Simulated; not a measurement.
# Sb12Co4, PBE: a self-consistent calculation at fixed positions

Program: an electronic-structure code (development build), plane waves with its own PAW datasets. The cell is a known structure type with other elements put in, then strained and with its atoms displaced. It was generated, and needn't be a real material.

## Input

Lengths are in Å, energies in eV and positions fractional. Keys for the starting density, mixing and convergence are left out.

```yaml
crystal:
  lattice:
    - [-4.566015, 4.529719, 4.493674]
    - [4.62607, -4.478955, 4.502966]
    - [4.645357, 4.558297, -4.442911]
  atoms:
    - { symbol: Sb, position: [0.501224, 0.145078, 0.332997] }
    - { symbol: Sb, position: [0.808168, 0.155561, 0.653914] }
    - { symbol: Sb, position: [0.504037, 0.841164, 0.664788] }
    - { symbol: Sb, position: [0.169144, 0.829103, 0.33298] }
    - { symbol: Sb, position: [0.338127, 0.501227, 0.150352] }
    - { symbol: Sb, position: [0.655312, 0.8075, 0.163299] }
    - { symbol: Sb, position: [0.65992, 0.501908, 0.838467] }
    - { symbol: Sb, position: [0.355527, 0.194561, 0.856222] }
    - { symbol: Sb, position: [0.152349, 0.336513, 0.492477] }
    - { symbol: Sb, position: [0.157599, 0.661362, 0.819311] }
    - { symbol: Sb, position: [0.838593, 0.665587, 0.5042] }
    - { symbol: Sb, position: [0.827915, 0.334842, 0.177224] }
    - { symbol: Co, position: [0.488099, 0.48783, 0.48846] }
    - { symbol: Co, position: [0.995299, 0.995802, 0.500484] }
    - { symbol: Co, position: [0.496637, 0.003756, 0.99361] }
    - { symbol: Co, position: [0.997355, 0.494186, 0.989608] }
kpoints:
  mp_grid: { grid: [3, 3, 3], shift: [0.0, 0.0, 0.5] }
magnetization:
  spin_polarized: false
scf:
  occupations: { method: fermi_dirac }
  lower_state_search: "off"
hamiltonian:
  pseudopotentials: { kind: paw }
  xc: pbe
basis:
  ecutwfc: 420
```

## Result

- Free energy: -98320.4408 eV per cell, -6145.0275 eV per atom (its zero depends on the PAW datasets)
- Energy extrapolated to zero smearing: -98320.4147 eV per cell
- Valence electrons: 248
- k-points at the start of the run: 14
- Spin: not polarised

Electrons near each atom are the smooth valence density's integral over a sphere (radii in Å: Sb 1.40, Co 1.39). The spheres may overlap, only waves up to 11 Å⁻¹ are summed, and the values aren't ionic charges.

| Atom | Electrons |
|---|---|
| Sb 1 | 13.16 |
| Sb 2 | 13.17 |
| Sb 3 | 13.13 |
| Sb 4 | 13.11 |
| Sb 5 | 13.20 |
| Sb 6 | 13.16 |
| Sb 7 | 13.15 |
| Sb 8 | 13.18 |
| Sb 9 | 13.15 |
| Sb 10 | 13.16 |
| Sb 11 | 13.16 |
| Sb 12 | 13.16 |
| Co 13 | 16.87 |
| Co 14 | 16.90 |
| Co 15 | 17.02 |
| Co 16 | 16.96 |

Long-wave Fourier components of the smooth valence density, as the integral over the cell of the density times exp(-iG·r), in electrons:

| h k l | d, Å | Re | Im |
|---|---|---|---|
| 0 0 1 | 6.545 | -12.6 | -0.65 |
| 0 1 0 | 6.498 | -15.3 | -0.34 |
| 1 -1 0 | 6.434 | -15.8 | -0.48 |
| 1 0 0 | 6.428 | -16.5 | 1.85 |
| 1 0 -1 | 6.414 | -16.1 | -2.60 |
| 0 1 -1 | 6.358 | -16.2 | -1.15 |
| 1 -1 -1 | 4.635 | -51.9 | -0.34 |
| 1 -1 1 | 4.543 | -51.7 | -4.83 |
| 1 1 -1 | 4.498 | -49.4 | -0.66 |
| 0 1 1 | 3.798 | -13.9 | -1.77 |
| 1 0 1 | 3.759 | -15.8 | -1.25 |
| 1 0 -2 | 3.750 | -12.2 | -2.07 |
| 1 -2 0 | 3.740 | -14.3 | -2.50 |
| 1 1 0 | 3.737 | -11.8 | 5.18 |

This state isn't known to be the ground state. Spin polarisation was switched off, and a magnetic state may lie much lower.
